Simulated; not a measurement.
# OAlH, a composed functional: a self-consistent calculation at fixed positions

Program: an electronic-structure code (development build), plane waves with its own PAW datasets. The system is an isolated atom, molecule or cluster in a periodic box.

## Input

Lengths are in Å, energies in eV and positions fractional. Keys for the starting density, mixing and convergence are left out.

```yaml
crystal:
  lattice:
    - [11.687318, 0.0, 0.0]
    - [0.0, 12.569777, 0.0]
    - [0.0, 0.0, 14.098347]
  atoms:
    - { symbol: O, position: [0.519765139, 0.446520063, 0.398107492] }
    - { symbol: Al, position: [0.498182108, 0.503349276, 0.505508381] }
    - { symbol: H, position: [0.480234861, 0.553479937, 0.601892508] }
kpoints:
  mp_grid: { grid: [1, 1, 1], shift: [0.0, 0.0, 0.0] }
magnetization:
  spin_polarized: false
scf:
  occupations: { method: cold, width: 0.0104 }
  lower_state_search: "off"
hamiltonian:
  pseudopotentials: { kind: paw }
  xc: { exchange: r2scan, correlation: pbesol }
basis:
  ecutwfc: 500
```

## Result

- Free energy: -1125.5645 eV per cell, -375.1882 eV per atom (its zero depends on the PAW datasets)
- Energy extrapolated to zero smearing: -1125.5645 eV per cell
- Valence electrons: 10
- k-points at the start of the run: 1
- Spin: not polarised

Electrons near each atom are the smooth valence density's integral over a sphere (radii in Å: O 0.95, Al 1.40, H 0.66). The spheres may overlap, only waves up to 11 Å⁻¹ are summed, and the values aren't ionic charges.

| Atom | Electrons |
|---|---|
| O 1 | 5.57 |
| Al 2 | 2.69 |
| H 3 | 0.70 |

Long-wave Fourier components of the smooth valence density, as its integral over the cell times exp(-iG·r), in electrons:

| h k l | d, Å | Re | Im |
|---|---|---|---|
| 0 0 1 | 14.098 | -8.18 | -3.22 |
| 0 1 0 | 12.570 | -9.21 | -1.76 |
| 1 0 0 | 11.687 | -9.53 | 0.65 |
| 0 1 1 | 9.382 | 6.04 | 4.37 |
| 0 1 -1 | 9.382 | 9.03 | -1.58 |
| 1 0 1 | 8.998 | 8.34 | 2.59 |
| 1 0 -1 | 8.998 | 7.23 | -3.62 |
| 1 1 0 | 8.559 | 9.09 | 1.10 |
| 1 -1 0 | 8.559 | 8.47 | -2.30 |
| 1 1 1 | 7.316 | -6.49 | -3.85 |
| 1 1 -1 | 7.316 | -8.34 | 2.12 |
| 1 -1 1 | 7.316 | -8.88 | -0.93 |
| 1 -1 -1 | 7.316 | -4.98 | 4.56 |
| 0 0 2 | 7.049 | 3.69 | 4.90 |

This state isn't known to be the ground state.
